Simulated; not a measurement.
# F6KRb2Bi, PBE: a self-consistent calculation at fixed positions

Program: an electronic-structure code (development build), plane waves with its own PAW datasets. The cell is strained, with displaced atoms. It was generated, and needn't be a real material.

## Input

Lengths are in Å, energies in eV and positions fractional. Keys for the starting density, mixing and convergence are left out.

```yaml
crystal:
  lattice:
    - [0.157093, 4.562997, 4.708311]
    - [5.059761, 0.066338, 4.799066]
    - [4.938935, 4.532926, 0.187164]
  atoms:
    - { symbol: F, position: [0.779393, 0.191392, 0.229858] }
    - { symbol: F, position: [0.230761, 0.813007, 0.223726] }
    - { symbol: F, position: [0.218748, 0.754701, 0.775457] }
    - { symbol: F, position: [0.734193, 0.284108, 0.761918] }
    - { symbol: F, position: [0.189475, 0.266632, 0.780291] }
    - { symbol: F, position: [0.728195, 0.771584, 0.264511] }
    - { symbol: K, position: [0.523293, 0.503015, 0.487725] }
    - { symbol: Rb, position: [0.175704, 0.250078, 0.306849] }
    - { symbol: Rb, position: [0.762327, 0.721944, 0.749008] }
    - { symbol: Bi, position: [0.017862, 0.040781, 0.982566] }
kpoints:
  mp_grid: { grid: [4, 4, 4], shift: [0.5, 0.5, 0.5] }
magnetization:
  spin_polarized: false
scf:
  occupations: { method: fermi_dirac, width: 0.0503 }
  lower_state_search: "off"
hamiltonian:
  pseudopotentials: { kind: paw }
  xc: pbe
basis:
  ecutwfc: 420
```

## Result

- Free energy: -25326.2967 eV per cell, -2532.6297 eV per atom (its zero depends on the PAW datasets)
- Energy extrapolated to zero smearing: -25326.2967 eV per cell
- Valence electrons: 84
- k-points at the start of the run: 32
- Spin: not polarised

Electrons near each atom are the smooth valence density's integral over a sphere (radii in Å: F 0.96, K 1.40, Rb 1.40, Bi 1.40). The spheres may overlap, only waves up to 11 Å⁻¹ are summed, and the values aren't ionic charges.

| Atom | Electrons |
|---|---|
| F 1 | 6.76 |
| F 2 | 6.74 |
| F 3 | 6.66 |
| F 4 | 6.71 |
| F 5 | 6.82 |
| F 6 | 6.68 |
| K 7 | 8.04 |
| Rb 8 | 7.43 |
| Rb 9 | 7.43 |
| Bi 10 | 13.26 |

Long-wave Fourier components of the smooth valence density, as its integral over the cell times exp(-iG·r), in electrons:

| h k l | d, Å | Re | Im |
|---|---|---|---|
| 1 1 1 | 5.568 | 7.79 | -1.72 |
| 0 1 0 | 5.460 | 6.84 | -2.57 |
| 1 0 0 | 5.338 | 12.1 | 0.97 |
| 0 0 1 | 5.287 | 6.09 | 1.11 |
| 0 1 1 | 4.914 | 18.9 | -8.74 |
| 1 1 0 | 4.654 | 18.0 | -10.4 |
| 1 0 1 | 4.514 | 18.3 | -1.28 |
| 1 2 1 | 3.481 | 11.5 | -10.4 |
| 1 1 2 | 3.336 | 12.4 | -3.88 |
| 1 -1 0 | 3.313 | 12.3 | 2.76 |
| 1 0 -1 | 3.285 | 11.5 | -4.07 |
| 2 1 1 | 3.274 | 10.7 | -2.12 |
| 0 1 -1 | 3.207 | 11.2 | 4.62 |
| 1 2 2 | 2.985 | -3.76 | -4.96 |

This state isn't known to be the ground state.
